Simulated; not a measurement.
# Au4In2Tb2, r2SCAN: a self-consistent calculation at fixed positions

Program: an electronic-structure code (development build), plane waves with its own PAW datasets. The cell is disordered. It was generated, and needn't be a real material.

## Input

Lengths are in Å, energies in eV and positions fractional. Keys for the starting density, mixing and convergence are left out.

```yaml
crystal:
  lattice:
    - [5.29348, 0.225616, -0.159989]
    - [-0.838884, 5.582189, 0.48735]
    - [0.229146, -0.337426, 5.826505]
  atoms:
    - { symbol: Au, position: [0.980714, 0.214798, 0.639555] }
    - { symbol: Au, position: [0.027683, 0.269947, 0.164813] }
    - { symbol: Au, position: [0.27875, 0.900472, 0.143061] }
    - { symbol: Au, position: [0.151398, 0.60446, 0.824621] }
    - { symbol: In, position: [0.821127, 0.888955, 0.964333] }
    - { symbol: In, position: [0.630623, 0.519057, 0.720759] }
    - { symbol: Tb, position: [0.458676, 0.009127, 0.60419] }
    - { symbol: Tb, position: [0.550116, 0.477296, 0.223587] }
kpoints:
  mp_grid: { grid: [4, 3, 3], shift: [0.5, 0.5, 0.5] }
magnetization:
  spin_polarized: false
scf:
  occupations: { method: fermi_dirac, width: 0.0225 }
  lower_state_search: standard
hamiltonian:
  pseudopotentials: { kind: paw }
  xc: r2scan
basis:
  ecutwfc: 500
```

## Result

- Free energy: -83780.9596 eV per cell, -10472.6199 eV per atom (its zero depends on the PAW datasets)
- Energy extrapolated to zero smearing: -83780.9532 eV per cell
- Valence electrons: 140
- k-points at the start of the run: 18
- Spin: not polarised

Electrons near each atom are the smooth valence density's integral over a sphere (radii in Å: Au 1.40, In 1.40, Tb 1.40). The spheres may overlap, only waves up to 11 Å⁻¹ are summed, and the values aren't ionic charges.

| Atom | Electrons |
|---|---|
| Au 1 | 18.06 |
| Au 2 | 18.04 |
| Au 3 | 18.08 |
| Au 4 | 18.17 |
| In 5 | 11.84 |
| In 6 | 11.83 |
| Tb 7 | 16.91 |
| Tb 8 | 16.90 |

Long-wave Fourier components of the smooth valence density, as the integral over the cell of the density times exp(-iG·r), in electrons:

| h k l | d, Å | Re | Im |
|---|---|---|---|
| 0 0 1 | 5.839 | 14.2 | 7.46 |
| 0 1 0 | 5.631 | -0.48 | -7.54 |
| 1 0 0 | 5.269 | 5.59 | -11.6 |
| 0 1 1 | 4.103 | -12.2 | 16.2 |
| 1 -1 0 | 4.075 | -7.09 | 10.4 |
| 0 1 -1 | 4.005 | 1.13 | 17.6 |
| 1 0 1 | 3.930 | 7.35 | 1.70 |
| 1 0 -1 | 3.894 | 19.7 | -13.4 |
| 1 1 0 | 3.654 | 10.1 | -28.1 |
| 1 -1 -1 | 3.358 | 13.3 | 14.7 |
| 1 -1 1 | 3.326 | -2.00 | -12.5 |
| 1 1 1 | 3.129 | -9.29 | -1.85 |
| 1 1 -1 | 3.068 | 23.7 | 21.8 |
| 0 0 2 | 2.920 | -24.9 | -37.4 |

This state isn't known to be the ground state. Spin polarisation was switched off, and a magnetic state may lie much lower.
